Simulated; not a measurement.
# ICsBr2, revPBE: a self-consistent calculation at fixed positions

Program: an electronic-structure code (development build), plane waves with its own PAW datasets. The cell is a known structure type with other elements put in, at an estimated volume. It was generated, and needn't be a real material.

## Input

Lengths are in Å, energies in eV and positions fractional. Keys for the starting density, mixing and convergence are left out.

```yaml
crystal:
  lattice:
    - [5.598884, 0.0, 0.0]
    - [1.853283, 5.283262, 0.0]
    - [1.853283, 1.31389, 5.117282]
  atoms:
    - { symbol: I, position: [0.5, 0.5, 0.5] }
    - { symbol: Cs, position: [0.0, 0.0, 0.0] }
    - { symbol: Br, position: [0.2913, 0.2913, 0.2913] }
    - { symbol: Br, position: [0.7087, 0.7087, 0.7087] }
kpoints:
  mp_grid: { grid: [4, 4, 4], shift: [0.5, 0.5, 0.5] }
magnetization:
  spin_polarized: false
scf:
  occupations: { method: fermi_dirac }
  lower_state_search: "off"
hamiltonian:
  pseudopotentials: { kind: paw }
  xc: revpbe
basis:
  ecutwfc: 420
```

## Result

- Free energy: -18775.9831 eV per cell, -4693.9958 eV per atom (its zero depends on the PAW datasets)
- Energy extrapolated to zero smearing: -18775.9831 eV per cell
- Valence electrons: 40
- k-points at the start of the run: 10
- Spin: not polarised

Electrons near each atom are the smooth valence density's integral over a sphere (radii in Å: I 1.40, Cs 1.40, Br 1.40). The spheres may overlap, only waves up to 11 Å⁻¹ are summed, and the values aren't ionic charges.

| Atom | Electrons |
|---|---|
| I 1 | 15.06 |
| Cs 2 | 6.69 |
| Br 3 | 6.11 |
| Br 4 | 6.11 |

Long-wave Fourier components of the smooth valence density, as the integral over the cell of the density times exp(-iG·r), in electrons:

| h k l | d, Å | Re | Im |
|---|---|---|---|
| 0 0 1 | 5.117 | -10.7 | 0.00 |
| 1 0 0 | 5.117 | -10.7 | 0.00 |
| 0 1 0 | 5.117 | -10.7 | 0.00 |
| 1 0 1 | 4.175 | 9.74 | 0.00 |
| 0 1 1 | 4.175 | 9.74 | 0.00 |
| 1 1 0 | 4.175 | 9.74 | 0.00 |
| 1 1 1 | 4.167 | -1.52 | 0.00 |
| 1 0 -1 | 3.238 | 20.5 | 0.00 |
| 0 1 -1 | 3.238 | 20.5 | 0.00 |
| 1 -1 0 | 3.238 | 20.5 | 0.00 |
| 1 1 -1 | 2.736 | -7.91 | 0.00 |
| 1 -1 1 | 2.736 | -7.91 | 0.00 |
| 1 -1 -1 | 2.736 | -7.91 | 0.00 |
| 1 1 2 | 2.730 | 14.3 | 0.00 |

This state isn't known to be the ground state.
